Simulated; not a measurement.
# PrNi2Si2, r2SCAN: a self-consistent calculation at fixed positions

Program: an electronic-structure code (development build), plane waves with its own PAW datasets. The cell is strained, with displaced atoms. It was generated, and needn't be a real material.

## Input

Lengths are in Å, energies in eV and positions fractional. Keys for the starting density, mixing and convergence are left out.

```yaml
crystal:
  lattice:
    - [-0.116671, 3.832222, -0.023537]
    - [3.992123, -0.116671, -0.010038]
    - [1.949667, 1.885775, -4.844296]
  atoms:
    - { symbol: Pr, position: [0.986567, 0.973465, 0.948917] }
    - { symbol: Ni, position: [0.719089, 0.176073, 0.520193] }
    - { symbol: Ni, position: [0.259288, 0.792445, 0.505585] }
    - { symbol: Si, position: [0.371417, 0.33248, 0.241867] }
    - { symbol: Si, position: [0.661583, 0.542849, 0.79754] }
kpoints:
  mp_grid: { grid: [5, 5, 4], shift: [0.0, 0.0, 0.0] }
magnetization:
  spin_polarized: true
scf:
  occupations: { method: tetrahedron }
hamiltonian:
  pseudopotentials: { kind: paw }
  xc: r2scan
basis:
  ecutwfc: 500
```

## Result

- Free energy: -19919.0313 eV per cell, -3983.8063 eV per atom (its zero depends on the PAW datasets)
- Valence electrons: 57
- k-points at the start of the run: 51
- Spin: collinear
- Total spin moment of the cell: about 2.0 μB

Electrons near each atom are the smooth valence density's integral over a sphere (radii in Å: Pr 1.40, Ni 1.38, Si 1.40). The spheres may overlap, only waves up to 11 Å⁻¹ are summed, and the values aren't ionic charges. The spin moments are the program's own, from other spheres that don't overlap.

| Atom | Electrons | Spin moment, μB |
|---|---|---|
| Pr 1 | 10.70 | 1.85 |
| Ni 2 | 18.08 | 0.02 |
| Ni 3 | 18.19 | 0.00 |
| Si 4 | 4.06 | -0.01 |
| Si 5 | 4.09 | -0.01 |

Long-wave Fourier components of the smooth valence density, as its integral over the cell times exp(-iG·r), in electrons:

| h k l | d, Å | Re | Im |
|---|---|---|---|
| 0 0 1 | 4.827 | -22.4 | 5.39 |
| 0 1 1 | 3.692 | -5.54 | 2.55 |
| 0 1 0 | 3.678 | 15.2 | 1.19 |
| 1 0 1 | 3.573 | 5.90 | 3.46 |
| 1 0 0 | 3.543 | 1.22 | 0.59 |
| 1 -1 0 | 2.847 | -19.1 | -0.60 |
| 1 1 1 | 2.682 | -17.8 | 0.77 |
| 0 1 2 | 2.511 | 10.1 | 2.65 |
| 0 1 -1 | 2.497 | -5.31 | -2.15 |
| 1 0 2 | 2.478 | 2.39 | 2.65 |
| 1 -1 1 | 2.458 | 27.5 | -1.90 |
| 1 0 -1 | 2.448 | 8.57 | -0.29 |
| 1 -1 -1 | 2.447 | 27.4 | -0.27 |
| 0 0 2 | 2.414 | 25.9 | -1.34 |

This state isn't known to be the ground state. An open f shell has many self-consistent states, and a run often ends in a higher one.
